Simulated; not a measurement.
# ClB2TbPt2, PBE: a self-consistent calculation at fixed positions

Program: an electronic-structure code (development build), plane waves with its own PAW datasets. The cell is a known structure type with other elements put in, then strained and with its atoms displaced. It was generated, and needn't be a real material.

## Input

Lengths are in Å, energies in eV and positions fractional. Keys for the starting density, mixing and convergence are left out.

```yaml
crystal:
  lattice:
    - [-0.065898, 4.068688, -0.089393]
    - [4.107693, -0.065898, 0.005868]
    - [2.012256, 2.133037, -5.648982]
  atoms:
    - { symbol: Cl, position: [0.044108, 0.994268, 0.97258] }
    - { symbol: B, position: [0.148518, 0.154091, 0.700108] }
    - { symbol: B, position: [0.87022, 0.856435, 0.288315] }
    - { symbol: Tb, position: [0.51889, 0.494611, 0.011917] }
    - { symbol: Pt, position: [0.724155, 0.236819, 0.523032] }
    - { symbol: Pt, position: [0.27953, 0.750602, 0.480916] }
kpoints:
  mp_grid: { grid: [5, 5, 3], shift: [0.5, 0.0, 0.0] }
magnetization:
  spin_polarized: false
scf:
  occupations: { method: fermi_dirac }
  lower_state_search: "off"
hamiltonian:
  pseudopotentials: { kind: paw }
  xc: pbe
basis:
  ecutwfc: 420
```

## Result

- Free energy: -36375.1370 eV per cell, -6062.5228 eV per atom (its zero depends on the PAW datasets)
- Energy extrapolated to zero smearing: -36374.7162 eV per cell
- Valence electrons: 68
- k-points at the start of the run: 38
- Spin: not polarised

Electrons near each atom are the smooth valence density's integral over a sphere (radii in Å: Cl 1.28, B 1.15, Tb 1.40, Pt 1.40). The spheres may overlap, only waves up to 11 Å⁻¹ are summed, and the values aren't ionic charges.

| Atom | Electrons |
|---|---|
| Cl 1 | 6.99 |
| B 2 | 3.56 |
| B 3 | 2.94 |
| Tb 4 | 16.87 |
| Pt 5 | 17.02 |
| Pt 6 | 17.01 |

Long-wave Fourier components of the smooth valence density, as its integral over the cell times exp(-iG·r), in electrons:

| h k l | d, Å | Re | Im |
|---|---|---|---|
| 0 0 1 | 5.603 | -10.5 | 0.11 |
| 1 0 1 | 3.877 | -5.92 | 2.12 |
| 0 1 0 | 3.858 | -5.94 | -0.33 |
| 0 1 1 | 3.853 | -4.77 | 1.59 |
| 1 0 0 | 3.766 | -11.5 | 0.30 |
| 1 -1 0 | 2.936 | -3.94 | -1.77 |
| 1 1 1 | 2.843 | -3.88 | -2.47 |
| 1 0 2 | 2.814 | -8.03 | 3.09 |
| 0 0 2 | 2.801 | 31.0 | -1.26 |
| 0 1 -1 | 2.766 | -13.6 | -1.64 |
| 0 1 2 | 2.760 | -14.6 | 2.30 |
| 1 0 -1 | 2.690 | -4.17 | -0.65 |
| 1 -1 1 | 2.638 | 31.2 | -3.92 |
| 1 1 2 | 2.567 | 30.3 | -1.95 |

This state isn't known to be the ground state.
